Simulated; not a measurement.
# Mn2Cr4S8, r2SCAN: a self-consistent calculation at fixed positions

Program: an electronic-structure code (development build), plane waves with its own PAW datasets. The cell is strained, with displaced atoms. It was generated, and needn't be a real material.

## Input

Lengths are in Å, energies in eV and positions fractional. Keys for the starting density, mixing and convergence are left out.

```yaml
crystal:
  lattice:
    - [-0.050847, 5.234816, 5.09471]
    - [5.083977, -0.124276, 5.168139]
    - [4.906165, 5.130432, 0.053537]
  atoms:
    - { symbol: Mn, position: [0.010352, 0.029637, 0.988291] }
    - { symbol: Mn, position: [0.223193, 0.219585, 0.296175] }
    - { symbol: Cr, position: [0.591149, 0.587191, 0.66181] }
    - { symbol: Cr, position: [0.16157, 0.630371, 0.584471] }
    - { symbol: Cr, position: [0.596577, 0.597186, 0.14583] }
    - { symbol: Cr, position: [0.636914, 0.119266, 0.572324] }
    - { symbol: S, position: [0.422909, 0.360599, 0.362124] }
    - { symbol: S, position: [0.464408, 0.821019, 0.864943] }
    - { symbol: S, position: [0.388215, 0.429574, 0.821921] }
    - { symbol: S, position: [0.887325, 0.396187, 0.823217] }
    - { symbol: S, position: [0.861834, 0.357766, 0.397892] }
    - { symbol: S, position: [0.854214, 0.838171, 0.873515] }
    - { symbol: S, position: [0.370025, 0.816681, 0.415965] }
    - { symbol: S, position: [0.829189, 0.855702, 0.444231] }
kpoints:
  mp_grid: { grid: [3, 3, 3], shift: [0.0, 0.0, 0.5] }
magnetization:
  spin_polarized: false
scf:
  occupations: { method: fermi_dirac }
  lower_state_search: "off"
hamiltonian:
  pseudopotentials: { kind: paw }
  xc: r2scan
basis:
  ecutwfc: 500
```

## Result

- Free energy: -28581.6074 eV per cell, -2041.5434 eV per atom (its zero depends on the PAW datasets)
- Energy extrapolated to zero smearing: -28581.2431 eV per cell
- Valence electrons: 134
- k-points at the start of the run: 14
- Spin: not polarised

Electrons near each atom are the smooth valence density's integral over a sphere (radii in Å: Mn 1.40, Cr 1.40, S 1.32). The spheres may overlap, only waves up to 11 Å⁻¹ are summed, and the values aren't ionic charges.

| Atom | Electrons |
|---|---|
| Mn 1 | 14.01 |
| Mn 2 | 14.31 |
| Cr 3 | 14.12 |
| Cr 4 | 13.58 |
| Cr 5 | 13.58 |
| Cr 6 | 13.65 |
| S 7 | 5.63 |
| S 8 | 5.48 |
| S 9 | 5.84 |
| S 10 | 5.38 |
| S 11 | 5.45 |
| S 12 | 5.22 |
| S 13 | 5.63 |
| S 14 | 5.51 |

Long-wave Fourier components of the smooth valence density, as the integral over the cell of the density times exp(-iG·r), in electrons:

| h k l | d, Å | Re | Im |
|---|---|---|---|
| 0 1 0 | 6.058 | -9.26 | 2.84 |
| 1 0 0 | 5.941 | -10.4 | 3.60 |
| 1 1 1 | 5.867 | -4.46 | -10.9 |
| 0 0 1 | 5.782 | -16.0 | 5.65 |
| 1 0 1 | 5.241 | 0.26 | 2.52 |
| 1 1 0 | 5.103 | 13.4 | -6.75 |
| 0 1 1 | 5.016 | -5.68 | -0.82 |
| 1 -1 0 | 3.707 | 24.3 | 7.93 |
| 0 1 -1 | 3.662 | 22.5 | 6.50 |
| 2 1 1 | 3.651 | 23.7 | 7.11 |
| 1 2 1 | 3.623 | 23.0 | -9.01 |
| 1 1 2 | 3.546 | 20.3 | 4.12 |
| 1 0 -1 | 3.533 | 22.3 | 4.67 |
| 1 -1 1 | 3.190 | 22.5 | -17.4 |

This state isn't known to be the ground state. Spin polarisation was switched off, and a magnetic state may lie much lower.
